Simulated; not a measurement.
# NaFeF2, ωPBEh: a self-consistent calculation at fixed positions

Program: an electronic-structure code (development build), plane waves with its own PAW datasets. The cell is a known structure type with other elements put in, then strained and with its atoms displaced. It was generated, and needn't be a real material.

## Input

Lengths are in Å, energies in eV and positions fractional. Keys for the starting density, mixing and convergence are left out.

```yaml
crystal:
  lattice:
    - [0.866854, -3.086962, 0.001084]
    - [5.097801, 3.092493, -0.078156]
    - [-0.03712, -1.676229, 2.72397]
  atoms:
    - { symbol: Na, position: [0.958381, 0.011543, 0.010826] }
    - { symbol: Fe, position: [0.476823, 0.497654, 0.5297], spin: 4.0 }
    - { symbol: F, position: [0.204141, 0.634225, 0.177245] }
    - { symbol: F, position: [0.789175, 0.32823, 0.784717] }
kpoints:
  mp_grid: { grid: [4, 2, 4], shift: [0, 0, 0] }
magnetization:
  spin_polarized: true
scf:
  occupations: { method: fermi_dirac, width: 0.0446 }
hamiltonian:
  pseudopotentials: { kind: paw }
  xc: wpbeh
basis:
  ecutwfc: 420
```

## Result

The hybrid ran on the mesh above. Its free energy and density were then corrected to a 7×3×7 mesh, by adding the change that a PBE run showed between the two meshes.

- Free energy: -7584.3785 eV per cell, -1896.0946 eV per atom (its zero depends on the PAW datasets)
- Valence electrons: 39
- k-points at the start of the run: 20
- Spin: collinear
- Total spin moment of the cell: about 4.1 μB

Electrons near each atom are the smooth valence density's integral over a sphere (radii in Å: Na 1.40, Fe 1.40, F 0.96). The spheres may overlap, only waves up to 11 Å⁻¹ are summed, and the values aren't ionic charges. The spin moments are the program's own, from other spheres that don't overlap.

| Atom | Electrons | Spin moment, μB |
|---|---|---|
| Na 1 | 8.35 | 0.01 |
| Fe 2 | 15.85 | 3.20 |
| F 3 | 6.84 | 0.10 |
| F 4 | 6.80 | 0.08 |

Long-wave Fourier components of the smooth valence density, as its integral over the cell times exp(-iG·r), in electrons:

| h k l | d, Å | Re | Im |
|---|---|---|---|
| 0 1 0 | 5.640 | -13.6 | -1.65 |
| 0 2 0 | 2.820 | 13.8 | -1.45 |
| 1 -1 1 | 2.744 | -4.55 | 2.27 |
| 1 0 0 | 2.744 | -1.80 | 0.15 |
| 0 0 1 | 2.717 | -0.87 | 2.00 |
| 0 1 -1 | 2.652 | 6.82 | 2.11 |
| 1 0 1 | 2.625 | 8.35 | -0.41 |
| 1 -1 0 | 2.623 | 6.86 | 4.37 |
| 1 1 0 | 2.336 | 21.2 | 3.47 |
| 1 -2 1 | 2.336 | 22.7 | 0.55 |
| 0 1 1 | 2.284 | 20.4 | -1.21 |
| 0 2 -1 | 2.174 | 3.41 | -1.62 |
| 1 1 1 | 2.131 | 4.35 | 2.97 |
| 1 -2 0 | 2.129 | 2.93 | -0.34 |

This state isn't known to be the ground state. A hybrid can settle in a wrong state on a partly filled d or f shell, so these values are doubtful.
